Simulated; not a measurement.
# Cu3Se3As, a composed functional: a self-consistent calculation at fixed positions

Program: an electronic-structure code (development build), plane waves with its own PAW datasets. The cell is a known structure type with other elements put in, at an estimated volume. It was generated, and needn't be a real material.

## Input

Lengths are in Å, energies in eV and positions fractional. Keys for the starting density, mixing and convergence are left out.

```yaml
crystal:
  lattice:
    - [4.520185, 2.609727, 2.165906]
    - [-4.520185, 2.609727, 2.165906]
    - [0.0, -5.219462, 2.165906]
  atoms:
    - { symbol: Cu, position: [0.2052, 0.2052, 0.5896] }
    - { symbol: Cu, position: [0.5896, 0.2052, 0.2052] }
    - { symbol: Cu, position: [0.2052, 0.5896, 0.2052] }
    - { symbol: Se, position: [0.6532, 0.6532, 0.0376] }
    - { symbol: Se, position: [0.0376, 0.6532, 0.6532] }
    - { symbol: Se, position: [0.6532, 0.0376, 0.6532] }
    - { symbol: As, position: [0.745, 0.745, 0.745] }
kpoints:
  mp_grid: { grid: [2, 2, 2], shift: [0, 0, 0] }
magnetization:
  spin_polarized: false
scf:
  occupations: { method: fermi_dirac, width: 0.0152 }
hamiltonian:
  pseudopotentials: { kind: paw }
  xc: { exchange: pbe, correlation: pbe, exx: { coeff: 0.427 } }
basis:
  ecutwfc: 420
```

## Result

The hybrid ran on the mesh above. Its free energy and density were then corrected to a 4×4×4 mesh, by adding the change that a PBE run showed between the two meshes.

- Free energy: -41137.5535 eV per cell, -5876.7934 eV per atom (its zero depends on the PAW datasets)
- Valence electrons: 120
- k-points at the start of the run: 4
- Spin: not polarised

Electrons near each atom are the smooth valence density's integral over a sphere (radii in Å: Cu 1.40, Se 1.40, As 1.40). The spheres may overlap, only waves up to 11 Å⁻¹ are summed, and the values aren't ionic charges.

| Atom | Electrons |
|---|---|
| Cu 1 | 17.93 |
| Cu 2 | 17.93 |
| Cu 3 | 17.93 |
| Se 4 | 15.35 |
| Se 5 | 15.35 |
| Se 6 | 15.35 |
| As 7 | 15.40 |

Long-wave Fourier components of the smooth valence density, as its integral over the cell times exp(-iG·r), in electrons:

| h k l | d, Å | Re | Im |
|---|---|---|---|
| 0 0 1 | 5.000 | -7.64 | 8.19 |
| 0 1 0 | 5.000 | -7.64 | 8.19 |
| 1 0 0 | 5.000 | -7.64 | 8.19 |
| 1 -1 0 | 4.520 | -2.65 | 0.00 |
| 0 1 -1 | 4.520 | -2.65 | 0.00 |
| 1 0 -1 | 4.520 | -2.65 | 0.00 |
| 1 -1 1 | 3.353 | 1.56 | 23.8 |
| 1 -1 -1 | 3.353 | 1.56 | -23.8 |
| 1 1 -1 | 3.353 | 1.56 | 23.8 |
| 0 1 1 | 3.001 | -25.9 | 29.8 |
| 1 0 1 | 3.001 | -25.9 | 29.8 |
| 1 1 0 | 3.001 | -25.9 | 29.8 |
| 0 1 -2 | 2.693 | 7.37 | -4.14 |
| 1 0 -2 | 2.693 | 7.37 | -4.14 |

This state isn't known to be the ground state.
